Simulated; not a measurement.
# Ni6Ge6Li, PBE +U: a self-consistent calculation at fixed positions

Program: an electronic-structure code (development build), plane waves with its own PAW datasets. The cell is a slab in vacuum. It was generated, and needn't be a real material.

## Input

Lengths are in Å, energies in eV and positions fractional. Keys for the starting density, mixing and convergence are left out.

```yaml
crystal:
  lattice:
    - [4.975724, 0.0, 0.0]
    - [-2.499422, 4.325611, 0.0]
    - [0.0, 0.0, 18.454487]
  atoms:
    - { symbol: Ni, position: [0.501047, 0.988494, 0.153227] }
    - { symbol: Ni, position: [0.497571, 0.524012, 0.152136] }
    - { symbol: Ni, position: [0.987021, 0.500884, 0.157115] }
    - { symbol: Ni, position: [0.982991, 0.482137, 0.361435] }
    - { symbol: Ni, position: [0.476725, 0.482517, 0.371386] }
    - { symbol: Ni, position: [0.495279, 0.001922, 0.362977] }
    - { symbol: Ge, position: [0.999776, 0.005833, 0.18989] }
    - { symbol: Ge, position: [0.969537, 0.982294, 0.328024] }
    - { symbol: Ge, position: [0.318669, 0.663522, 0.263432] }
    - { symbol: Ge, position: [0.680585, 0.344686, 0.256412] }
    - { symbol: Li, position: [0.006558, 0.009994, 0.050952] }
    - { symbol: Ge, position: [0.336282, 0.67017, 0.049255] }
    - { symbol: Ge, position: [0.671695, 0.338968, 0.049908] }
kpoints:
  mp_grid: { grid: [4, 4, 1], shift: [0.5, 0.0, 0.0] }
magnetization:
  spin_polarized: false
scf:
  occupations: { method: fermi_dirac, width: 0.0277 }
  lower_state_search: "off"
hamiltonian:
  pseudopotentials: { kind: paw }
  xc: pbe
  hubbard:
    projectors: all-electron-ortho-atomic
    sites: [{ species: Ni, l: d, u: 3.88, j: 0.94 }]
basis:
  ecutwfc: 420
```

## Result

- Free energy: -61004.6319 eV per cell, -4692.6640 eV per atom (its zero depends on the PAW datasets)
- Energy extrapolated to zero smearing: -61004.6298 eV per cell
- Valence electrons: 195
- k-points at the start of the run: 8
- Spin: not polarised

Electrons near each atom are the smooth valence density's integral over a sphere (radii in Å: Ni 1.38, Ge 1.40, Li 1.40). The spheres may overlap, only waves up to 11 Å⁻¹ are summed, and the values aren't ionic charges.

| Atom | Electrons |
|---|---|
| Ni 1 | 18.21 |
| Ni 2 | 18.22 |
| Ni 3 | 18.27 |
| Ni 4 | 17.93 |
| Ni 5 | 17.75 |
| Ni 6 | 17.85 |
| Ge 7 | 13.12 |
| Ge 8 | 13.06 |
| Ge 9 | 13.28 |
| Ge 10 | 13.28 |
| Li 11 | 2.59 |
| Ge 12 | 12.97 |
| Ge 13 | 12.91 |

Eigenvalues of the Hubbard occupation matrices (for one spin):

- Ni 1 3d: 0.85 0.87 0.91 0.92 0.94
- Ni 2 3d: 0.85 0.87 0.91 0.92 0.94
- Ni 3 3d: 0.85 0.88 0.91 0.92 0.94
- Ni 4 3d: 0.87 0.88 0.90 0.91 0.94
- Ni 5 3d: 0.86 0.86 0.91 0.93 0.95
- Ni 6 3d: 0.86 0.87 0.91 0.91 0.94

Long-wave Fourier components of the smooth valence density, as its integral over the cell times exp(-iG·r), in electrons:

| h k l | d, Å | Re | Im |
|---|---|---|---|
| 0 0 1 | 18.454 | 20.8 | -146 |
| 0 0 2 | 9.227 | -44.7 | -8.95 |
| 0 0 3 | 6.152 | 14.5 | -31.1 |
| 0 0 4 | 4.614 | -54.5 | -8.91 |
| 0 1 0 | 4.326 | -29.9 | 1.29 |
| 1 -1 0 | 4.318 | -30.1 | 3.48 |
| 1 0 0 | 4.308 | -27.3 | 2.41 |
| 0 1 1 | 4.212 | -6.19 | 21.9 |
| 0 1 -1 | 4.212 | -8.65 | -15.0 |
| 1 -1 1 | 4.205 | -5.56 | 20.7 |
| 1 -1 -1 | 4.205 | -11.1 | -19.2 |
| 1 0 1 | 4.195 | -5.44 | 16.4 |
| 1 0 -1 | 4.195 | -9.93 | -14.4 |
| 0 1 2 | 3.917 | 1.63 | 3.15 |

This state isn't known to be the ground state.
